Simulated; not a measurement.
# HSnMnEu, PBE: a self-consistent calculation at fixed positions

Program: an electronic-structure code (development build), plane waves with its own PAW datasets. The cell is a known structure type with other elements put in, at an estimated volume. It was generated, and needn't be a real material.

## Input

Lengths are in Å, energies in eV and positions fractional. Keys for the starting density, mixing and convergence are left out.

```yaml
crystal:
  lattice:
    - [2.24709489, 3.89207771, 0.0]
    - [-2.24709489, 3.89207771, 0.0]
    - [0.0, 0.0, 5.09137267]
  atoms:
    - { symbol: H, position: [0.6667, 0.6666, 0.964] }
    - { symbol: Sn, position: [0.3333, 0.3334, 0.4465] }
    - { symbol: Mn, position: [0.6667, 0.6666, 0.6164], spin: 4.5 }
    - { symbol: Eu, position: [0.0, 0.0, 0.0], spin: 7.0 }
kpoints:
  mp_grid: { grid: [5, 5, 4], shift: [0.0, 0.0, 0.5] }
magnetization:
  spin_polarized: true
scf:
  occupations: { method: fermi_dirac }
hamiltonian:
  pseudopotentials: { kind: paw }
  xc: pbe
basis:
  ecutwfc: 420
```

## Result

- Free energy: -18706.1620 eV per cell, -4676.5405 eV per atom (its zero depends on the PAW datasets)
- Energy extrapolated to zero smearing: -18706.1105 eV per cell
- Valence electrons: 47
- k-points at the start of the run: 30
- Spin: collinear
- Total spin moment of the cell: about 10.9 μB

Electrons near each atom are the smooth valence density's integral over a sphere (radii in Å: H 0.66, Sn 1.40, Mn 1.40, Eu 1.40). The spheres may overlap, only waves up to 11 Å⁻¹ are summed, and the values aren't ionic charges. The spin moments are the program's own, from other spheres that don't overlap.

| Atom | Electrons | Spin moment, μB |
|---|---|---|
| H 1 | 0.65 | -0.03 |
| Sn 2 | 12.34 | -0.09 |
| Mn 3 | 14.17 | 2.98 |
| Eu 4 | 14.72 | 6.63 |

Long-wave Fourier components of the smooth valence density, as its integral over the cell times exp(-iG·r), in electrons:

| h k l | d, Å | Re | Im |
|---|---|---|---|
| 0 0 1 | 5.091 | -6.06 | 5.10 |
| 0 1 0 | 3.892 | 0.44 | 2.33 |
| 1 0 0 | 3.892 | 0.45 | 2.33 |
| 1 1 0 | 3.892 | 0.45 | -2.33 |
| 0 1 1 | 3.092 | 8.82 | -1.53 |
| 0 1 -1 | 3.092 | 26.0 | 2.90 |
| 1 0 1 | 3.092 | 8.80 | -1.53 |
| 1 0 -1 | 3.092 | 26.0 | 2.90 |
| 1 1 1 | 3.092 | 26.0 | -2.90 |
| 1 1 -1 | 3.092 | 8.80 | 1.53 |
| 0 0 2 | 2.546 | 15.3 | -4.58 |
| 1 2 0 | 2.247 | 22.0 | 0.00 |
| 1 -1 0 | 2.247 | 22.0 | 0.00 |
| 2 1 0 | 2.247 | 22.0 | 0.00 |

This state isn't known to be the ground state.
